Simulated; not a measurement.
# Se4Ti2, r2SCAN: a self-consistent calculation at fixed positions

Program: an electronic-structure code (development build), plane waves with its own PAW datasets. The cell is a known structure type with other elements put in, at an estimated volume. It was generated, and needn't be a real material.

## Input

Lengths are in Å, energies in eV and positions fractional. Keys for the starting density, mixing and convergence are left out.

```yaml
crystal:
  lattice:
    - [0.0, 5.766016, 0.0]
    - [5.766016, 0.0, 0.0]
    - [2.883008, 2.883008, -4.810099]
  atoms:
    - { symbol: Se, position: [0.375, 0.3637, 0.75] }
    - { symbol: Se, position: [0.6363, 0.125, 0.25] }
    - { symbol: Se, position: [0.875, 0.8863, 0.75] }
    - { symbol: Se, position: [0.1137, 0.625, 0.25] }
    - { symbol: Ti, position: [0.0, 0.0, 0.0] }
    - { symbol: Ti, position: [0.75, 0.25, 0.5] }
kpoints:
  mp_grid: { grid: [4, 4, 4], shift: [0.0, 0.0, 0.0] }
magnetization:
  spin_polarized: false
scf:
  occupations: { method: gaussian, width: 0.0131 }
  lower_state_search: "off"
hamiltonian:
  pseudopotentials: { kind: paw }
  xc: r2scan
basis:
  ecutwfc: 500
```

## Result

- Free energy: -26927.1474 eV per cell, -4487.8579 eV per atom (its zero depends on the PAW datasets)
- Energy extrapolated to zero smearing: -26927.1474 eV per cell
- Valence electrons: 88
- k-points at the start of the run: 13
- Spin: not polarised

Electrons near each atom are the smooth valence density's integral over a sphere (radii in Å: Se 1.40, Ti 1.40). The spheres may overlap, only waves up to 11 Å⁻¹ are summed, and the values aren't ionic charges.

| Atom | Electrons |
|---|---|
| Se 1 | 15.19 |
| Se 2 | 15.19 |
| Se 3 | 15.19 |
| Se 4 | 15.19 |
| Ti 5 | 11.18 |
| Ti 6 | 11.18 |

Long-wave Fourier components of the smooth valence density, as the integral over the cell of the density times exp(-iG·r), in electrons:

| h k l | d, Å | Re | Im |
|---|---|---|---|
| 0 1 0 | 4.946 | 10.9 | -10.9 |
| 0 1 1 | 4.946 | 10.9 | 10.9 |
| 1 0 0 | 4.946 | 10.9 | 10.9 |
| 1 0 1 | 4.946 | 10.9 | -10.9 |
| 1 1 0 | 3.110 | 14.8 | 44.6 |
| 1 1 2 | 3.110 | 14.8 | -44.6 |
| 1 -1 1 | 3.110 | 14.8 | 44.6 |
| 1 -1 -1 | 3.110 | 14.8 | -44.6 |
| 0 2 1 | 2.883 | -28.2 | 0.00 |
| 2 0 1 | 2.883 | -28.2 | 0.00 |
| 0 1 2 | 2.803 | 5.75 | -5.75 |
| 0 1 -1 | 2.803 | 5.75 | 5.75 |
| 1 0 2 | 2.803 | 5.75 | 5.75 |
| 1 0 -1 | 2.803 | 5.75 | -5.75 |

This state isn't known to be the ground state.
